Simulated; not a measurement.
# BiO8Cr2Cd, PBEsol: a self-consistent calculation at fixed positions

Program: an electronic-structure code (development build), plane waves with its own PAW datasets. The cell is a known structure type with other elements put in, at an estimated volume. It was generated, and needn't be a real material.

## Input

Lengths are in Å, energies in eV and positions fractional. Keys for the starting density, mixing and convergence are left out.

```yaml
crystal:
  lattice:
    - [0.0, 5.245213, 0.0]
    - [5.245213, 0.0, 0.0]
    - [2.622606, 2.622606, -6.116419]
  atoms:
    - { symbol: Bi, position: [0.5, 0.5, 0.0] }
    - { symbol: O, position: [0.2014, 0.3248, 0.8494] }
    - { symbol: O, position: [0.6752, 0.0508, 0.1506] }
    - { symbol: O, position: [0.9492, 0.8258, 0.8494] }
    - { symbol: O, position: [0.1742, 0.7986, 0.1506] }
    - { symbol: Cr, position: [0.0, 0.0, 0.0] }
    - { symbol: O, position: [0.7886, 0.4021, 0.6616] }
    - { symbol: O, position: [0.5979, 0.4502, 0.3384] }
    - { symbol: O, position: [0.5498, 0.9363, 0.6616] }
    - { symbol: O, position: [0.0637, 0.2114, 0.3384] }
    - { symbol: Cd, position: [0.25, 0.75, 0.5] }
    - { symbol: Cr, position: [0.75, 0.25, 0.5] }
kpoints:
  mp_grid: { grid: [4, 4, 3], shift: [0.0, 0.0, 0.5] }
magnetization:
  spin_polarized: false
scf:
  occupations: { method: cold, width: 0.0643 }
  lower_state_search: "off"
hamiltonian:
  pseudopotentials: { kind: paw }
  xc: pbesol
basis:
  ecutwfc: 420
```

## Result

- Free energy: -31608.8830 eV per cell, -2634.0736 eV per atom (its zero depends on the PAW datasets)
- Energy extrapolated to zero smearing: -31608.8834 eV per cell
- Valence electrons: 111
- k-points at the start of the run: 26
- Spin: not polarised

Electrons near each atom are the smooth valence density's integral over a sphere (radii in Å: Bi 1.40, O 0.95, Cr 1.40, Cd 1.40). The spheres may overlap, only waves up to 11 Å⁻¹ are summed, and the values aren't ionic charges.

| Atom | Electrons |
|---|---|
| Bi 1 | 12.37 |
| O 2 | 5.58 |
| O 3 | 5.58 |
| O 4 | 5.58 |
| O 5 | 5.58 |
| Cr 6 | 15.59 |
| O 7 | 5.61 |
| O 8 | 5.61 |
| O 9 | 5.61 |
| O 10 | 5.61 |
| Cd 11 | 18.33 |
| Cr 12 | 16.12 |

Long-wave Fourier components of the smooth valence density, as its integral over the cell times exp(-iG·r), in electrons:

| h k l | d, Å | Re | Im |
|---|---|---|---|
| 0 0 1 | 6.116 | -4.21 | 0.00 |
| 0 1 0 | 4.821 | 3.96 | 0.71 |
| 0 1 1 | 4.821 | 3.96 | -0.71 |
| 1 0 0 | 4.821 | 3.96 | -0.71 |
| 1 0 1 | 4.821 | 3.96 | 0.71 |
| 1 1 1 | 3.709 | -7.24 | 0.00 |
| 1 -1 0 | 3.709 | -7.24 | 0.00 |
| 0 1 2 | 3.219 | 7.97 | -2.29 |
| 1 0 2 | 3.219 | 7.97 | 2.29 |
| 0 1 -1 | 3.219 | 7.97 | 2.29 |
| 1 0 -1 | 3.219 | 7.97 | -2.29 |
| 1 1 0 | 3.171 | 41.8 | 0.04 |
| 1 1 2 | 3.171 | 41.8 | -0.04 |
| 1 -1 1 | 3.171 | 41.8 | 0.04 |

This state isn't known to be the ground state.
